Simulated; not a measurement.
# Ba4Br8, a composed functional: a self-consistent calculation at fixed positions

Program: an electronic-structure code (development build), plane waves with its own PAW datasets. The cell matches entry 1563114 of the Crystallography Open Database, at 1.038 times its volume per atom.

## Input

Lengths are in Å, energies in eV and positions fractional. Keys for the starting density, mixing and convergence are left out.

```yaml
crystal:
  lattice:
    - [8.37866847, 0.0, 0.0]
    - [0.0, 5.02167308, 0.0]
    - [0.0, 0.0, 10.05002836]
  atoms:
    - { symbol: Ba, position: [0.2491, 0.25, 0.1179] }
    - { symbol: Ba, position: [0.2509, 0.75, 0.6179] }
    - { symbol: Ba, position: [0.7491, 0.25, 0.3821] }
    - { symbol: Ba, position: [0.7509, 0.75, 0.8821] }
    - { symbol: Br, position: [0.1431, 0.25, 0.4299] }
    - { symbol: Br, position: [0.3569, 0.75, 0.9299] }
    - { symbol: Br, position: [0.6431, 0.25, 0.0701] }
    - { symbol: Br, position: [0.8569, 0.75, 0.5701] }
    - { symbol: Br, position: [0.0287, 0.25, 0.8293] }
    - { symbol: Br, position: [0.4713, 0.75, 0.3293] }
    - { symbol: Br, position: [0.5287, 0.25, 0.6707] }
    - { symbol: Br, position: [0.9713, 0.75, 0.1707] }
kpoints:
  mp_grid: { grid: [2, 4, 2], shift: [0.5, 0.0, 0.5] }
magnetization:
  spin_polarized: false
scf:
  occupations: { method: fermi_dirac }
  lower_state_search: "off"
hamiltonian:
  pseudopotentials: { kind: paw }
  xc: { exchange: { b88: 0.14, rpbe: 0.86 }, correlation: pbe }
basis:
  ecutwfc: 420
```

## Result

- Free energy: -46193.1866 eV per cell, -3849.4322 eV per atom (its zero depends on the PAW datasets)
- Energy extrapolated to zero smearing: -46193.1866 eV per cell
- Valence electrons: 96
- k-points at the start of the run: 3
- Spin: not polarised

Electrons near each atom are the smooth valence density's integral over a sphere (radii in Å: Ba 1.40, Br 1.40). The spheres may overlap, only waves up to 11 Å⁻¹ are summed, and the values aren't ionic charges.

| Atom | Electrons |
|---|---|
| Ba 1 | 7.31 |
| Ba 2 | 7.31 |
| Ba 3 | 7.31 |
| Ba 4 | 7.31 |
| Br 5 | 6.15 |
| Br 6 | 6.15 |
| Br 7 | 6.15 |
| Br 8 | 6.15 |
| Br 9 | 6.10 |
| Br 10 | 6.10 |
| Br 11 | 6.10 |
| Br 12 | 6.10 |

Long-wave Fourier components of the smooth valence density, as its integral over the cell times exp(-iG·r), in electrons:

| h k l | d, Å | Re | Im |
|---|---|---|---|
| 1 0 1 | 6.436 | -2.06 | 0.00 |
| 1 0 -1 | 6.436 | -2.06 | 0.00 |
| 0 0 2 | 5.025 | 4.33 | 0.00 |
| 0 1 1 | 4.492 | -6.76 | 0.00 |
| 0 1 -1 | 4.492 | 6.76 | 0.00 |
| 1 0 2 | 4.309 | -7.94 | 0.00 |
| 1 0 -2 | 4.309 | 7.94 | 0.00 |
| 2 0 0 | 4.189 | -8.63 | 0.00 |
| 1 1 1 | 3.959 | -4.27 | 0.00 |
| 1 1 -1 | 3.959 | -4.27 | 0.00 |
| 1 -1 1 | 3.959 | 4.27 | 0.00 |
| 1 -1 -1 | 3.959 | 4.27 | 0.00 |
| 2 0 1 | 3.867 | -2.03 | 0.00 |
| 2 0 -1 | 3.867 | 2.03 | 0.00 |

This state isn't known to be the ground state.
